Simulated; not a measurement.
# LaSiO3, r2SCAN: a self-consistent calculation at fixed positions

Program: an electronic-structure code (development build), plane waves with its own PAW datasets. The cell is a known structure type with other elements put in, then strained and with its atoms displaced. It was generated, and needn't be a real material.

## Input

Lengths are in Å, energies in eV and positions fractional. Keys for the starting density, mixing and convergence are left out.

```yaml
crystal:
  lattice:
    - [3.692978, 0.026262, -0.017933]
    - [0.026262, 3.737935, 0.029198]
    - [-0.017933, 0.029198, 3.695113]
  atoms:
    - { symbol: La, position: [0.992269, 0.005369, 0.030184] }
    - { symbol: Si, position: [0.513287, 0.488297, 0.488581] }
    - { symbol: O, position: [0.994071, 0.489516, 0.526726] }
    - { symbol: O, position: [0.482593, 0.00525, 0.511709] }
    - { symbol: O, position: [0.512691, 0.513573, 0.991499] }
kpoints:
  mp_grid: { grid: [5, 5, 5], shift: [0.0, 0.5, 0.0] }
magnetization:
  spin_polarized: false
scf:
  occupations: { method: fermi_dirac }
  lower_state_search: "off"
hamiltonian:
  pseudopotentials: { kind: paw }
  xc: r2scan
basis:
  ecutwfc: 500
```

## Result

- Free energy: -8614.6647 eV per cell, -1722.9329 eV per atom (its zero depends on the PAW datasets)
- Energy extrapolated to zero smearing: -8614.6380 eV per cell
- Valence electrons: 33
- k-points at the start of the run: 63
- Spin: not polarised

Electrons near each atom are the smooth valence density's integral over a sphere (radii in Å: La 1.40, Si 1.40, O 0.95). The spheres may overlap, only waves up to 11 Å⁻¹ are summed, and the values aren't ionic charges.

| Atom | Electrons |
|---|---|
| La 1 | 8.40 |
| Si 2 | 5.44 |
| O 3 | 5.89 |
| O 4 | 5.88 |
| O 5 | 5.89 |

Long-wave Fourier components of the smooth valence density, as its integral over the cell times exp(-iG·r), in electrons:

| h k l | d, Å | Re | Im |
|---|---|---|---|
| 0 1 0 | 3.737 | -0.93 | -0.38 |
| 0 0 1 | 3.695 | -1.01 | 0.32 |
| 1 0 0 | 3.693 | -0.95 | 0.44 |
| 0 1 1 | 2.648 | -0.45 | -0.45 |
| 1 1 0 | 2.646 | -0.40 | -1.38 |
| 1 0 -1 | 2.625 | -0.47 | 1.09 |
| 1 -1 0 | 2.608 | -0.44 | -0.29 |
| 0 1 -1 | 2.607 | -0.57 | 1.83 |
| 1 0 1 | 2.599 | -0.49 | 0.35 |
| 1 1 1 | 2.155 | 11.7 | -0.92 |
| 1 -1 -1 | 2.149 | 11.6 | 1.59 |
| 1 1 -1 | 2.147 | 11.5 | 1.07 |
| 1 -1 1 | 2.113 | 11.4 | -0.38 |
| 0 2 0 | 1.869 | 9.36 | -0.38 |

This state isn't known to be the ground state.
